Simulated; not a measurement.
# TeNi3O6, a composed functional: a self-consistent calculation at fixed positions

Program: an electronic-structure code (development build), plane waves with its own PAW datasets. The cell is strained, with displaced atoms. It was generated, and needn't be a real material.

## Input

Lengths are in Å, energies in eV and positions fractional. Keys for the starting density, mixing and convergence are left out.

```yaml
crystal:
  lattice:
    - [2.660899, 4.585365, 0.015143]
    - [-2.576146, 4.536433, -0.041625]
    - [-2.553404, 1.482097, 4.583225]
  atoms:
    - { symbol: Te, position: [0.70493, 0.582938, 0.125187] }
    - { symbol: Ni, position: [0.502498, 0.979604, 0.521144] }
    - { symbol: Ni, position: [0.211336, 0.561096, 0.644827] }
    - { symbol: Ni, position: [0.009611, 0.980612, 0.037927] }
    - { symbol: O, position: [0.907419, 0.473581, 0.857405] }
    - { symbol: O, position: [0.615036, 0.066618, 0.852141] }
    - { symbol: O, position: [0.326492, 0.762043, 0.850374] }
    - { symbol: O, position: [0.442616, 0.74085, 0.340918] }
    - { symbol: O, position: [0.811086, 0.100576, 0.336256] }
    - { symbol: O, position: [0.090958, 0.469065, 0.345114] }
kpoints:
  mp_grid: { grid: [4, 5, 4], shift: [0.5, 0.0, 0.0] }
magnetization:
  spin_polarized: false
scf:
  occupations: { method: fermi_dirac, width: 0.1036 }
  lower_state_search: "off"
hamiltonian:
  pseudopotentials: { kind: paw }
  xc: { exchange: r2scan, correlation: pbe }
basis:
  ecutwfc: 500
```

## Result

- Free energy: -27932.2162 eV per cell, -2793.2216 eV per atom (its zero depends on the PAW datasets)
- Energy extrapolated to zero smearing: -27932.0196 eV per cell
- Valence electrons: 106
- k-points at the start of the run: 40
- Spin: not polarised

Electrons near each atom are the smooth valence density's integral over a sphere (radii in Å: Te 1.40, Ni 1.38, O 0.95). The spheres may overlap, only waves up to 11 Å⁻¹ are summed, and the values aren't ionic charges.

| Atom | Electrons |
|---|---|
| Te 1 | 14.91 |
| Ni 2 | 17.50 |
| Ni 3 | 17.39 |
| Ni 4 | 17.57 |
| O 5 | 5.75 |
| O 6 | 5.69 |
| O 7 | 5.71 |
| O 8 | 5.75 |
| O 9 | 5.71 |
| O 10 | 5.70 |

Long-wave Fourier components of the smooth valence density, as its integral over the cell times exp(-iG·r), in electrons:

| h k l | d, Å | Re | Im |
|---|---|---|---|
| 0 0 1 | 4.615 | -0.37 | 1.54 |
| 1 0 0 | 4.367 | -0.11 | -2.55 |
| 1 1 0 | 4.339 | -0.38 | 1.48 |
| 0 1 1 | 4.256 | 0.90 | -3.71 |
| 0 1 0 | 3.814 | 5.15 | 17.8 |
| 1 1 1 | 3.797 | 6.68 | -19.3 |
| 1 0 -1 | 3.790 | 5.45 | 19.4 |
| 1 0 1 | 2.783 | 35.1 | 10.6 |
| 1 1 -1 | 2.765 | 36.0 | -8.09 |
| 0 1 2 | 2.716 | 33.8 | 9.30 |
| 2 1 0 | 2.651 | 34.6 | 3.26 |
| 1 -1 -1 | 2.618 | 33.9 | -0.08 |
| 1 2 1 | 2.608 | 34.7 | 2.51 |
| 0 1 -1 | 2.382 | 3.99 | 4.89 |

This state isn't known to be the ground state.
